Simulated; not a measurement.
# B3NaBa4N6, r2SCAN: a self-consistent calculation at fixed positions

Program: an electronic-structure code (development build), plane waves with its own PAW datasets. The cell is strained, with displaced atoms. It was generated, and needn't be a real material.

## Input

Lengths are in Å, energies in eV and positions fractional. Keys for the starting density, mixing and convergence are left out.

```yaml
crystal:
  lattice:
    - [-3.964797, 3.93596, 4.020837]
    - [3.963859, -3.803843, 3.887783]
    - [4.059389, 3.898435, -3.888721]
  atoms:
    - { symbol: B, position: [0.003562, 0.496875, 0.515451] }
    - { symbol: B, position: [0.497, 0.989128, 0.509608] }
    - { symbol: B, position: [0.504497, 0.511553, 0.996599] }
    - { symbol: Na, position: [0.996413, 0.984289, 0.004375] }
    - { symbol: Ba, position: [0.516203, 0.50951, 0.511907] }
    - { symbol: Ba, position: [0.506261, 0.010826, 0.004589] }
    - { symbol: Ba, position: [0.998824, 0.007795, 0.497267] }
    - { symbol: Ba, position: [0.002272, 0.508464, 0.001681] }
    - { symbol: "N", position: [0.006102, 0.331433, 0.312452] }
    - { symbol: "N", position: [0.308951, 0.990652, 0.341124] }
    - { symbol: "N", position: [0.011802, 0.653221, 0.66541] }
    - { symbol: "N", position: [0.678703, 0.995198, 0.665921] }
    - { symbol: "N", position: [0.363269, 0.356959, 0.03952] }
    - { symbol: "N", position: [0.662733, 0.660545, 0.996794] }
kpoints:
  mp_grid: { grid: [3, 3, 3], shift: [0.5, 0.5, 0.5] }
magnetization:
  spin_polarized: false
scf:
  occupations: { method: gaussian, width: 0.0114 }
  lower_state_search: "off"
hamiltonian:
  pseudopotentials: { kind: paw }
  xc: r2scan
basis:
  ecutwfc: 500
```

## Result

- Free energy: -28139.4699 eV per cell, -2009.9621 eV per atom (its zero depends on the PAW datasets)
- Energy extrapolated to zero smearing: -28139.4699 eV per cell
- Valence electrons: 88
- k-points at the start of the run: 14
- Spin: not polarised

Electrons near each atom are the smooth valence density's integral over a sphere (radii in Å: B 1.15, Na 1.40, Ba 1.40, N 1.02). The spheres may overlap, only waves up to 11 Å⁻¹ are summed, and the values aren't ionic charges.

| Atom | Electrons |
|---|---|
| B 1 | 4.50 |
| B 2 | 4.30 |
| B 3 | 4.87 |
| Na 4 | 8.32 |
| Ba 5 | 7.39 |
| Ba 6 | 7.37 |
| Ba 7 | 7.38 |
| Ba 8 | 7.40 |
| N 9 | 4.91 |
| N 10 | 5.01 |
| N 11 | 5.28 |
| N 12 | 5.13 |
| N 13 | 5.06 |
| N 14 | 5.27 |

Long-wave Fourier components of the smooth valence density, as the integral over the cell of the density times exp(-iG·r), in electrons:

| h k l | d, Å | Re | Im |
|---|---|---|---|
| 0 0 1 | 5.671 | 5.99 | -1.02 |
| 1 0 0 | 5.659 | 5.94 | 0.83 |
| 1 0 -1 | 5.633 | 6.30 | 1.47 |
| 0 1 0 | 5.628 | 4.60 | 1.47 |
| 1 -1 0 | 5.537 | 6.20 | -0.33 |
| 0 1 -1 | 5.472 | 5.69 | 0.95 |
| 1 -1 -1 | 4.011 | 4.57 | 0.51 |
| 1 1 -1 | 3.953 | 5.00 | 3.08 |
| 1 -1 1 | 3.915 | 4.14 | -2.33 |
| 0 1 1 | 3.298 | -7.85 | 0.22 |
| 1 1 0 | 3.279 | -4.00 | 0.59 |
| 1 0 1 | 3.277 | -7.62 | 0.44 |
| 1 0 -2 | 3.262 | -6.63 | 0.43 |
| 2 0 -1 | 3.255 | -3.50 | 1.00 |

This state isn't known to be the ground state.
